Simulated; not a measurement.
# Pt2C2O6, Hartree-Fock: a self-consistent calculation at fixed positions

Program: an electronic-structure code (development build), plane waves with its own PAW datasets. The cell is a known structure type with other elements put in, at an estimated volume. It was generated, and needn't be a real material.

## Input

Lengths are in Å, energies in eV and positions fractional. Keys for the starting density, mixing and convergence are left out.

```yaml
crystal:
  lattice:
    - [2.247691, 3.893114, 0.0]
    - [-2.247691, 3.893114, 0.0]
    - [-2.247691, 1.297702, 4.170803]
  atoms:
    - { symbol: Pt, position: [0.359, 0.282, 0.077] }
    - { symbol: Pt, position: [0.641, 0.718, 0.923] }
    - { symbol: C, position: [0.15363, 0.69274, 0.46089] }
    - { symbol: C, position: [0.84637, 0.30726, 0.53911] }
    - { symbol: O, position: [0.5606, 0.2231, 0.7308] }
    - { symbol: O, position: [0.2163, 0.8298, 0.7308] }
    - { symbol: O, position: [0.9539, 0.4855, 0.7308] }
    - { symbol: O, position: [0.4394, 0.7769, 0.2692] }
    - { symbol: O, position: [0.7837, 0.1702, 0.2692] }
    - { symbol: O, position: [0.0461, 0.5145, 0.2692] }
kpoints:
  mp_grid: { grid: [3, 3, 3], shift: [0, 0, 0] }
magnetization:
  spin_polarized: false
scf:
  occupations: { method: fermi_dirac }
hamiltonian:
  pseudopotentials: { kind: paw }
  xc: hf
basis:
  ecutwfc: 420
```

## Result

The hybrid ran on the mesh above. Its free energy and density were then corrected to a 5×5×4 mesh, by adding the change that a PBE run showed between the two meshes.

- Free energy: -28588.9296 eV per cell, -2858.8930 eV per atom (its zero depends on the PAW datasets)
- Valence electrons: 80
- k-points at the start of the run: 6
- Spin: not polarised

Electrons near each atom are the smooth valence density's integral over a sphere (radii in Å: Pt 1.40, C 1.06, O 0.95). The spheres may overlap, only waves up to 11 Å⁻¹ are summed, and the values aren't ionic charges.

| Atom | Electrons |
|---|---|
| Pt 1 | 18.49 |
| Pt 2 | 18.49 |
| C 3 | 3.67 |
| C 4 | 3.67 |
| O 5 | 6.11 |
| O 6 | 6.11 |
| O 7 | 6.11 |
| O 8 | 6.11 |
| O 9 | 6.11 |
| O 10 | 6.11 |

Long-wave Fourier components of the smooth valence density, as its integral over the cell times exp(-iG·r), in electrons:

| h k l | d, Å | Re | Im |
|---|---|---|---|
| 0 0 1 | 4.171 | 14.6 | 0.00 |
| 0 1 1 | 3.717 | -10.5 | 0.00 |
| 1 1 0 | 3.717 | -10.5 | 0.00 |
| 1 0 0 | 3.717 | -10.5 | 0.00 |
| 0 1 0 | 3.305 | -9.47 | 0.00 |
| 1 1 1 | 3.305 | -9.47 | 0.00 |
| 1 0 -1 | 3.305 | -9.47 | 0.00 |
| 0 1 2 | 2.438 | -15.6 | 0.00 |
| 1 1 -1 | 2.438 | -15.6 | 0.00 |
| 1 0 1 | 2.438 | -15.6 | 0.00 |
| 1 2 1 | 2.248 | 8.01 | 0.00 |
| 1 -1 -1 | 2.248 | 8.01 | 0.00 |
| 2 1 0 | 2.248 | 8.01 | 0.00 |
| 1 0 -2 | 2.105 | 3.30 | 0.00 |

This state isn't known to be the ground state.
